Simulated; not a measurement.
# Hf2NB2, r2SCAN: a self-consistent calculation at fixed positions

Program: an electronic-structure code (development build), plane waves with its own PAW datasets. The cell is a known structure type with other elements put in, at an estimated volume. It was generated, and needn't be a real material.

## Input

Lengths are in Å, energies in eV and positions fractional. Keys for the starting density, mixing and convergence are left out.

```yaml
crystal:
  lattice:
    - [3.041822, 0.0, 0.0]
    - [1.520911, -5.753141, 0.0]
    - [0.0, 0.0, -3.01597]
  atoms:
    - { symbol: Hf, position: [0.14491, 0.71018, 0.0] }
    - { symbol: Hf, position: [0.85509, 0.28982, 0.0] }
    - { symbol: "N", position: [0.5, 0.0, 0.5] }
    - { symbol: B, position: [0.2937, 0.4126, 0.5] }
    - { symbol: B, position: [0.7063, 0.5874, 0.5] }
kpoints:
  mp_grid: { grid: [6, 3, 6], shift: [0.0, 0.5, 0.5] }
magnetization:
  spin_polarized: false
scf:
  occupations: { method: gaussian, width: 0.0562 }
  lower_state_search: "off"
hamiltonian:
  pseudopotentials: { kind: paw }
  xc: r2scan
basis:
  ecutwfc: 500
```

## Result

- Free energy: -32164.0515 eV per cell, -6432.8103 eV per atom (its zero depends on the PAW datasets)
- Energy extrapolated to zero smearing: -32164.0502 eV per cell
- Valence electrons: 63
- k-points at the start of the run: 30
- Spin: not polarised

Electrons near each atom are the smooth valence density's integral over a sphere (radii in Å: Hf 1.40, N 1.02, B 1.15). The spheres may overlap, only waves up to 11 Å⁻¹ are summed, and the values aren't ionic charges.

| Atom | Electrons |
|---|---|
| Hf 1 | 24.66 |
| Hf 2 | 24.66 |
| N 3 | 4.58 |
| B 4 | 3.64 |
| B 5 | 3.64 |

Long-wave Fourier components of the smooth valence density, as its integral over the cell times exp(-iG·r), in electrons:

| h k l | d, Å | Re | Im |
|---|---|---|---|
| 0 1 0 | 5.753 | -11.1 | 0.00 |
| 0 0 1 | 3.016 | 28.7 | 0.00 |
| 1 0 0 | 2.941 | 16.9 | 0.00 |
| 1 1 0 | 2.941 | 16.9 | 0.00 |
| 0 2 0 | 2.877 | -25.1 | 0.00 |
| 0 1 1 | 2.671 | -9.07 | 0.00 |
| 0 1 -1 | 2.671 | -9.07 | 0.00 |
| 1 2 0 | 2.383 | -28.1 | 0.00 |
| 1 -1 0 | 2.383 | -28.1 | 0.00 |
| 1 0 1 | 2.106 | 18.2 | 0.00 |
| 1 0 -1 | 2.106 | 18.2 | 0.00 |
| 1 1 1 | 2.106 | 18.2 | 0.00 |
| 1 1 -1 | 2.106 | 18.2 | 0.00 |
| 0 2 1 | 2.082 | -25.1 | 0.00 |

This state isn't known to be the ground state.
